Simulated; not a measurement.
# O4Rb2Nd2, a composed functional: a self-consistent calculation at fixed positions

Program: an electronic-structure code (development build), plane waves with its own PAW datasets. The cell is a known structure type with other elements put in, then strained and with its atoms displaced. It was generated, and needn't be a real material.

## Input

Lengths are in Å, energies in eV and positions fractional. Keys for the starting density, mixing and convergence are left out.

```yaml
crystal:
  lattice:
    - [3.664685, 0.012543, -0.001263]
    - [-1.82148, 3.173791, -0.006033]
    - [-0.004718, -0.028753, 13.529416]
  atoms:
    - { symbol: O, position: [0.327779, 0.676472, 0.435532] }
    - { symbol: O, position: [0.661832, 0.299709, 0.929995] }
    - { symbol: O, position: [0.354572, 0.681359, 0.076588] }
    - { symbol: O, position: [0.629293, 0.308741, 0.572312] }
    - { symbol: Rb, position: [0.692654, 0.369739, 0.248917] }
    - { symbol: Rb, position: [0.3339, 0.679041, 0.741253] }
    - { symbol: Nd, position: [0.956206, 0.019646, 0.505005] }
    - { symbol: Nd, position: [0.002061, 0.005024, 0.995384] }
kpoints:
  mp_grid: { grid: [6, 6, 2], shift: [0.0, 0.0, 0.5] }
magnetization:
  spin_polarized: false
scf:
  occupations: { method: fermi_dirac }
  lower_state_search: standard
hamiltonian:
  pseudopotentials: { kind: paw }
  xc: { exchange: r2scan, correlation: pbesol }
basis:
  ecutwfc: 500
```

## Result

- Free energy: -23565.9320 eV per cell, -2945.7415 eV per atom (its zero depends on the PAW datasets)
- Energy extrapolated to zero smearing: -23565.7545 eV per cell
- Valence electrons: 70
- k-points at the start of the run: 36
- Spin: not polarised

Electrons near each atom are the smooth valence density's integral over a sphere (radii in Å: O 0.95, Rb 1.40, Nd 1.40). The spheres may overlap, only waves up to 11 Å⁻¹ are summed, and the values aren't ionic charges.

| Atom | Electrons |
|---|---|
| O 1 | 5.71 |
| O 2 | 5.72 |
| O 3 | 5.67 |
| O 4 | 5.74 |
| Rb 5 | 7.48 |
| Rb 6 | 7.49 |
| Nd 7 | 11.76 |
| Nd 8 | 11.67 |

Long-wave Fourier components of the smooth valence density, as its integral over the cell times exp(-iG·r), in electrons:

| h k l | d, Å | Re | Im |
|---|---|---|---|
| 0 0 1 | 13.529 | -0.56 | 0.83 |
| 0 0 2 | 6.765 | 23.4 | -1.66 |
| 0 0 3 | 4.510 | -0.14 | 1.88 |
| 0 0 4 | 3.382 | 20.1 | 1.47 |
| 1 0 0 | 3.185 | -1.12 | 1.68 |
| 0 1 0 | 3.180 | 1.59 | -0.71 |
| 1 -1 0 | 3.166 | -1.27 | 2.69 |
| 1 0 -1 | 3.102 | -0.62 | -0.15 |
| 0 1 -1 | 3.099 | 0.02 | -1.71 |
| 1 0 1 | 3.098 | 1.64 | -1.14 |
| 0 1 1 | 3.093 | 1.05 | 2.12 |
| 1 -1 1 | 3.084 | -0.38 | -2.18 |
| 1 -1 -1 | 3.082 | 0.93 | -1.76 |
| 1 0 -2 | 2.884 | 9.93 | -0.58 |

This state isn't known to be the ground state.
